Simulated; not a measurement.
# Ni5ScPb2Bi2Cl2O4, a composed functional: a self-consistent calculation at fixed positions

Program: an electronic-structure code (development build), plane waves with its own PAW datasets. The cell is a stack of two films. It was generated, and needn't be a real material.

## Input

Lengths are in Å, energies in eV and positions fractional. Keys for the starting density, mixing and convergence are left out.

```yaml
crystal:
  lattice:
    - [4.838387, -0.05461, 0.004621]
    - [-2.356552, -5.979287, 0.030339]
    - [0.008714, -0.053678, 9.302072]
  atoms:
    - { symbol: Ni, position: [0.716503, 0.194717, 0.210315] }
    - { symbol: Ni, position: [0.215839, 0.20046, 0.2068] }
    - { symbol: Ni, position: [0.095059, 0.471105, 0.089215] }
    - { symbol: Sc, position: [0.718117, 0.696399, 0.206857] }
    - { symbol: Ni, position: [0.311552, 0.875918, 0.130252] }
    - { symbol: Ni, position: [0.888048, 0.036269, 0.041515] }
    - { symbol: Pb, position: [0.50163, 0.677719, 0.862605] }
    - { symbol: Pb, position: [0.704499, 0.126355, 0.548417] }
    - { symbol: Bi, position: [0.197682, 0.078211, 0.877616] }
    - { symbol: Bi, position: [0.014617, 0.725664, 0.548205] }
    - { symbol: Cl, position: [0.856363, 0.397974, 0.878398] }
    - { symbol: Cl, position: [0.347206, 0.407128, 0.549821] }
    - { symbol: O, position: [0.848002, 0.884361, 0.388425] }
    - { symbol: O, position: [0.378922, 0.901896, 0.7104] }
    - { symbol: O, position: [0.376018, 0.896526, 0.392315] }
    - { symbol: O, position: [0.877319, 0.907056, 0.710817] }
kpoints:
  mp_grid: { grid: [4, 3, 2], shift: [0.0, 0.0, 0.5] }
magnetization:
  spin_polarized: false
scf:
  occupations: { method: gaussian, width: 0.1914 }
  lower_state_search: "off"
hamiltonian:
  pseudopotentials: { kind: paw }
  xc: { exchange: r2scan, correlation: pbe }
basis:
  ecutwfc: 500
```

## Result

- Free energy: -84456.0362 eV per cell, -5278.5023 eV per atom (its zero depends on the PAW datasets)
- Energy extrapolated to zero smearing: -84455.9103 eV per cell
- Valence electrons: 197
- k-points at the start of the run: 12
- Spin: not polarised

Electrons near each atom are the smooth valence density's integral over a sphere (radii in Å: Ni 1.38, Sc 1.40, Pb 1.40, Bi 1.40, Cl 1.28, O 0.95). The spheres may overlap, only waves up to 11 Å⁻¹ are summed, and the values aren't ionic charges.

| Atom | Electrons |
|---|---|
| Ni 1 | 17.66 |
| Ni 2 | 17.64 |
| Ni 3 | 17.76 |
| Sc 4 | 9.50 |
| Ni 5 | 17.60 |
| Ni 6 | 18.47 |
| Pb 7 | 11.98 |
| Pb 8 | 11.98 |
| Bi 9 | 13.10 |
| Bi 10 | 12.83 |
| Cl 11 | 6.32 |
| Cl 12 | 6.26 |
| O 13 | 5.70 |
| O 14 | 5.74 |
| O 15 | 5.58 |
| O 16 | 5.76 |

Long-wave Fourier components of the smooth valence density, as its integral over the cell times exp(-iG·r), in electrons:

| h k l | d, Å | Re | Im |
|---|---|---|---|
| 0 0 1 | 9.302 | 34.5 | -32.1 |
| 0 1 0 | 6.005 | 39.8 | -2.68 |
| 0 1 1 | 5.071 | -16.1 | -18.6 |
| 0 1 -1 | 5.020 | 21.6 | -4.01 |
| 0 0 2 | 4.651 | -1.40 | -41.6 |
| 1 0 0 | 4.521 | 18.2 | -6.28 |
| 1 -1 0 | 4.454 | -7.45 | 14.5 |
| 1 0 1 | 4.076 | 10.3 | -19.8 |
| 1 0 -1 | 4.057 | 14.1 | -8.89 |
| 1 -1 -1 | 4.021 | -0.96 | 9.54 |
| 1 -1 1 | 4.013 | 8.02 | 28.8 |
| 0 1 2 | 3.697 | -13.2 | 4.79 |
| 0 1 -2 | 3.657 | 3.56 | 12.9 |
| 1 0 2 | 3.251 | 14.0 | -13.4 |

This state isn't known to be the ground state.
